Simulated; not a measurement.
# SmCl2, PBEsol +U with spin-orbit coupling: a self-consistent calculation at fixed positions

Program: an electronic-structure code (development build), plane waves with its own PAW datasets. The cell is a known structure type with other elements put in, at an estimated volume, with no exact symmetry. It was generated, and needn't be a real material.

## Input

Lengths are in Å, energies in eV and positions fractional. Keys for the starting density, mixing and convergence are left out.

```yaml
crystal:
  lattice:
    - [0.0, 3.40239066, 3.40239066]
    - [3.40239066, 0.0, 3.40239066]
    - [3.40239066, 3.40239066, 0.0]
  atoms:
    - { symbol: Sm, position: [0.005000267, 0.010757455, 0.003247214] }
    - { symbol: Cl, position: [0.262242988, 0.246346588, 0.242741095] }
    - { symbol: Cl, position: [0.748623549, 0.75038393, 0.743345785] }
kpoints:
  mp_grid: { grid: [5, 5, 5], shift: [0.0, 0.0, 0.0] }
magnetization:
  noncollinear: true
  spin_orbit: true
scf:
  occupations: { method: fermi_dirac, width: 0.0195 }
hamiltonian:
  pseudopotentials: { kind: paw_fr }
  xc: pbesol
  hubbard:
    projectors: all-electron-ortho-atomic
    sites: [{ species: Sm, l: f, u: 5.13, j: 0.89 }]
basis:
  ecutwfc: 420
```

## Result

- Free energy: -10281.0774 eV per cell, -3427.0258 eV per atom (its zero depends on the PAW datasets)
- Energy extrapolated to zero smearing: -10281.0774 eV per cell
- Valence electrons: 30
- k-points at the start of the run: 63
- Spin: spinor wavefunctions, with every site's spin moment under 0.01 μB

Electrons near each atom are the smooth valence density's integral over a sphere (radii in Å: Sm 1.40, Cl 1.28). The spheres may overlap, only waves up to 11 Å⁻¹ are summed, and the values aren't ionic charges.

| Atom | Electrons |
|---|---|
| Sm 1 | 13.78 |
| Cl 2 | 6.26 |
| Cl 3 | 6.26 |

Eigenvalues of the Hubbard occupation matrices (spin and orbital together):

- Sm 1 4f: 0.00 0.00 0.00 0.00 0.00 0.00 0.00 0.00 0.99 0.99 0.99 0.99 0.99 0.99

Long-wave Fourier components of the smooth valence density, as its integral over the cell times exp(-iG·r), in electrons:

| h k l | d, Å | Re | Im |
|---|---|---|---|
| 0 0 1 | 3.929 | 10.9 | -0.22 |
| 0 1 0 | 3.929 | 11.0 | -0.73 |
| 1 0 0 | 3.929 | 10.5 | -0.33 |
| 1 1 1 | 3.929 | 11.1 | -1.29 |
| 0 1 1 | 3.402 | 1.53 | -1.33 |
| 1 0 1 | 3.402 | 1.55 | -0.60 |
| 1 1 0 | 3.402 | 1.51 | -0.79 |
| 0 1 -1 | 2.406 | 11.7 | -0.49 |
| 1 0 -1 | 2.406 | 11.7 | -0.45 |
| 1 1 2 | 2.406 | 11.6 | -0.67 |
| 1 2 1 | 2.406 | 11.6 | -1.16 |
| 1 -1 0 | 2.406 | 11.7 | 0.04 |
| 2 1 1 | 2.406 | 11.6 | -1.12 |
| 1 1 -1 | 2.052 | 5.41 | -0.43 |

A later search on this cell and these settings reached a lower state, so the state above isn't the ground state. An open f shell has many self-consistent states, and a run often ends in a higher one.
